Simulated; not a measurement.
# N2C6H8, PBE: a self-consistent calculation at fixed positions

Program: an electronic-structure code (development build), plane waves with its own PAW datasets. The system is an isolated atom, molecule or cluster in a periodic box.

## Input

Lengths are in Å, energies in eV and positions fractional. Keys for the starting density, mixing and convergence are left out.

```yaml
crystal:
  lattice:
    - [13.741486, 0.0, 0.0]
    - [0.0, 13.410926, 0.0]
    - [0.0, 0.0, 13.699265]
  atoms:
    - { symbol: "N", position: [0.591598269, 0.525379335, 0.475056683] }
    - { symbol: C, position: [0.540575898, 0.585143907, 0.417805413] }
    - { symbol: C, position: [0.437304298, 0.587349219, 0.42481644] }
    - { symbol: C, position: [0.396774213, 0.525602932, 0.496156348] }
    - { symbol: C, position: [0.441180682, 0.466458457, 0.562261502] }
    - { symbol: C, position: [0.551359539, 0.459958443, 0.545345102] }
    - { symbol: C, position: [0.613885315, 0.397097628, 0.611049832] }
    - { symbol: "N", position: [0.381315952, 0.646245945, 0.353071715] }
    - { symbol: H, position: [0.58183466, 0.634559826, 0.351352519] }
    - { symbol: H, position: [0.315130271, 0.530356131, 0.498586903] }
    - { symbol: H, position: [0.419356584, 0.423483559, 0.612455241] }
    - { symbol: H, position: [0.684869729, 0.410940686, 0.604272612] }
    - { symbol: H, position: [0.59037505, 0.32289779, 0.596904212] }
    - { symbol: H, position: [0.587404968, 0.417581026, 0.683898503] }
    - { symbol: H, position: [0.357840225, 0.595267248, 0.316101497] }
    - { symbol: H, position: [0.329957727, 0.67710221, 0.399023262] }
kpoints:
  mp_grid: { grid: [1, 1, 1], shift: [0.0, 0.0, 0.0] }
magnetization:
  spin_polarized: false
scf:
  occupations: { method: fixed }
  lower_state_search: "off"
hamiltonian:
  pseudopotentials: { kind: paw }
  xc: pbe
basis:
  ecutwfc: 420
```

## Result

- Free energy: -2398.8512 eV per cell, -149.9282 eV per atom (its zero depends on the PAW datasets)
- Valence electrons: 42
- k-points at the start of the run: 1
- Spin: not polarised

Electrons near each atom are the smooth valence density's integral over a sphere (radii in Å: N 1.02, C 1.06, H 0.66). The spheres may overlap, only waves up to 11 Å⁻¹ are summed, and the values aren't ionic charges.

| Atom | Electrons |
|---|---|
| N 1 | 5.38 |
| C 2 | 4.66 |
| C 3 | 4.73 |
| C 4 | 4.73 |
| C 5 | 4.72 |
| C 6 | 4.47 |
| C 7 | 4.79 |
| N 8 | 5.54 |
| H 9 | 0.70 |
| H 10 | 0.84 |
| H 11 | 1.07 |
| H 12 | 0.99 |
| H 13 | 0.90 |
| H 14 | 0.86 |
| H 15 | 1.20 |
| H 16 | 0.94 |

Long-wave Fourier components of the smooth valence density, as its integral over the cell times exp(-iG·r), in electrons:

| h k l | d, Å | Re | Im |
|---|---|---|---|
| 1 0 0 | 13.742 | -33.7 | -1.55 |
| 0 0 1 | 13.699 | -34.3 | -3.07 |
| 0 1 0 | 13.411 | -34.8 | 5.29 |
| 1 0 1 | 9.702 | 22.2 | 3.12 |
| 1 0 -1 | 9.702 | 33.4 | -1.55 |
| 1 1 0 | 9.598 | 34.4 | -3.47 |
| 1 -1 0 | 9.598 | 21.9 | 4.74 |
| 0 1 1 | 9.583 | 39.2 | -2.30 |
| 0 1 -1 | 9.583 | 19.0 | -4.92 |
| 1 1 1 | 7.861 | -32.1 | 0.41 |
| 1 1 -1 | 7.861 | -23.7 | 4.68 |
| 1 -1 1 | 7.861 | -8.25 | -3.13 |
| 1 -1 -1 | 7.861 | -30.9 | -3.25 |
| 2 0 0 | 6.871 | 14.8 | 1.31 |

This state isn't known to be the ground state.
